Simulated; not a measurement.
# Bi4S4Br4, PBE: a self-consistent calculation at fixed positions

Program: an electronic-structure code (development build), plane waves with its own PAW datasets. The cell is strained, with displaced atoms. It was generated, and needn't be a real material.

## Input

Lengths are in Å, energies in eV and positions fractional. Keys for the starting density, mixing and convergence are left out.

```yaml
crystal:
  lattice:
    - [7.621889, -0.190839, -0.002964]
    - [-0.230816, 9.573313, -0.182715]
    - [-0.001482, -0.075535, 3.918429]
  atoms:
    - { symbol: Bi, position: [0.154208, 0.124382, 0.262624] }
    - { symbol: Bi, position: [0.832568, 0.830942, 0.762433] }
    - { symbol: Bi, position: [0.65984, 0.360647, 0.287676] }
    - { symbol: Bi, position: [0.353627, 0.658935, 0.783967] }
    - { symbol: S, position: [0.781191, 0.039064, 0.297509] }
    - { symbol: S, position: [0.214796, 0.967071, 0.762529] }
    - { symbol: S, position: [0.313172, 0.474573, 0.186556] }
    - { symbol: S, position: [0.69795, 0.55367, 0.764523] }
    - { symbol: Br, position: [0.481515, 0.818305, 0.23522] }
    - { symbol: Br, position: [0.524441, 0.16869, 0.737046] }
    - { symbol: Br, position: [0.953839, 0.703715, 0.260836] }
    - { symbol: Br, position: [0.99926, 0.306683, 0.748267] }
kpoints:
  mp_grid: { grid: [3, 2, 5], shift: [0.5, 0.5, 0.0] }
magnetization:
  spin_polarized: false
scf:
  occupations: { method: fermi_dirac }
  lower_state_search: "off"
hamiltonian:
  pseudopotentials: { kind: paw }
  xc: pbe
basis:
  ecutwfc: 420
```

## Result

- Free energy: -64327.4683 eV per cell, -5360.6224 eV per atom (its zero depends on the PAW datasets)
- Energy extrapolated to zero smearing: -64327.4659 eV per cell
- Valence electrons: 112
- k-points at the start of the run: 15
- Spin: not polarised

Electrons near each atom are the smooth valence density's integral over a sphere (radii in Å: Bi 1.40, S 1.32, Br 1.40). The spheres may overlap, only waves up to 11 Å⁻¹ are summed, and the values aren't ionic charges.

| Atom | Electrons |
|---|---|
| Bi 1 | 12.75 |
| Bi 2 | 12.82 |
| Bi 3 | 12.65 |
| Bi 4 | 12.87 |
| S 5 | 5.23 |
| S 6 | 5.40 |
| S 7 | 5.34 |
| S 8 | 5.36 |
| Br 9 | 6.28 |
| Br 10 | 6.12 |
| Br 11 | 6.34 |
| Br 12 | 6.11 |

Long-wave Fourier components of the smooth valence density, as its integral over the cell times exp(-iG·r), in electrons:

| h k l | d, Å | Re | Im |
|---|---|---|---|
| 0 1 0 | 9.559 | 2.03 | 4.36 |
| 1 0 0 | 7.615 | -2.72 | 3.37 |
| 1 -1 0 | 6.104 | 13.7 | -2.07 |
| 1 1 0 | 5.818 | 12.4 | -4.84 |
| 0 2 0 | 4.780 | -10.5 | -2.47 |
| 1 -2 0 | 4.141 | 21.6 | -4.75 |
| 1 2 0 | 3.962 | -24.4 | -4.34 |
| 0 0 1 | 3.916 | 0.49 | 0.57 |
| 2 0 0 | 3.808 | -12.0 | 2.15 |
| 0 1 -1 | 3.674 | 16.4 | 6.14 |
| 2 -1 0 | 3.599 | 28.1 | -1.49 |
| 0 1 1 | 3.576 | -20.2 | 3.91 |
| 1 0 -1 | 3.486 | -0.80 | -3.44 |
| 1 0 1 | 3.480 | -1.55 | -5.15 |

This state isn't known to be the ground state.
